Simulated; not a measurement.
# Si3O6, r2SCANh: a self-consistent calculation at fixed positions

Program: an electronic-structure code (development build), plane waves with its own PAW datasets. The cell matches entry 9005026 of the Crystallography Open Database, at 1.038 times its volume per atom.

## Input

Lengths are in Å, energies in eV and positions fractional. Keys for the starting density, mixing and convergence are left out.

```yaml
crystal:
  lattice:
    - [5.058456, 0.0, 0.0]
    - [-2.529228, 4.380756, 0.0]
    - [0.0, 0.0, 5.524942]
  atoms:
    - { symbol: Si, position: [0.5, 0.0, 0.0] }
    - { symbol: Si, position: [0.5, 0.5, 0.33333] }
    - { symbol: Si, position: [0.0, 0.5, 0.66667] }
    - { symbol: O, position: [0.4157, 0.20785, 0.16667] }
    - { symbol: O, position: [0.20785, 0.4157, 0.5] }
    - { symbol: O, position: [0.79215, 0.20785, 0.83334] }
    - { symbol: O, position: [0.5843, 0.79215, 0.16667] }
    - { symbol: O, position: [0.79215, 0.5843, 0.5] }
    - { symbol: O, position: [0.20785, 0.79215, 0.83334] }
kpoints:
  mp_grid: { grid: [3, 3, 2], shift: [0, 0, 0] }
magnetization:
  spin_polarized: false
scf:
  occupations: { method: fermi_dirac }
hamiltonian:
  pseudopotentials: { kind: paw }
  xc: r2scanh
basis:
  ecutwfc: 500
```

## Result

The hybrid ran on the mesh above. Its free energy and density were then corrected to a 4×4×3 mesh, by adding the change that an r2SCAN run showed between the two meshes.

- Free energy: -5339.2512 eV per cell, -593.2501 eV per atom (its zero depends on the PAW datasets)
- Valence electrons: 48
- k-points at the start of the run: 6
- Spin: not polarised

Electrons near each atom are the smooth valence density's integral over a sphere (radii in Å: Si 1.40, O 0.95). The spheres may overlap, only waves up to 11 Å⁻¹ are summed, and the values aren't ionic charges.

| Atom | Electrons |
|---|---|
| Si 1 | 7.47 |
| Si 2 | 7.47 |
| Si 3 | 7.47 |
| O 4 | 6.04 |
| O 5 | 6.04 |
| O 6 | 6.04 |
| O 7 | 6.04 |
| O 8 | 6.04 |
| O 9 | 6.04 |

Long-wave Fourier components of the smooth valence density, as its integral over the cell times exp(-iG·r), in electrons:

| h k l | d, Å | Re | Im |
|---|---|---|---|
| 1 0 0 | 4.381 | -5.40 | 0.00 |
| 1 -1 0 | 4.381 | -5.40 | 0.00 |
| 0 1 0 | 4.381 | -5.40 | 0.00 |
| 1 0 1 | 3.433 | -6.73 | 11.7 |
| 1 0 -1 | 3.433 | -6.73 | -11.7 |
| 1 -1 1 | 3.433 | -6.73 | -11.7 |
| 1 -1 -1 | 3.433 | -6.73 | 11.7 |
| 0 1 1 | 3.433 | 13.5 | 0.00 |
| 0 1 -1 | 3.433 | 13.5 | 0.00 |
| 2 -1 0 | 2.529 | -3.74 | 0.00 |
| 1 1 0 | 2.529 | -3.74 | 0.00 |
| 1 -2 0 | 2.529 | -3.74 | 0.00 |
| 1 0 2 | 2.337 | 3.95 | 6.85 |
| 1 0 -2 | 2.337 | 3.95 | -6.85 |

This state isn't known to be the ground state.
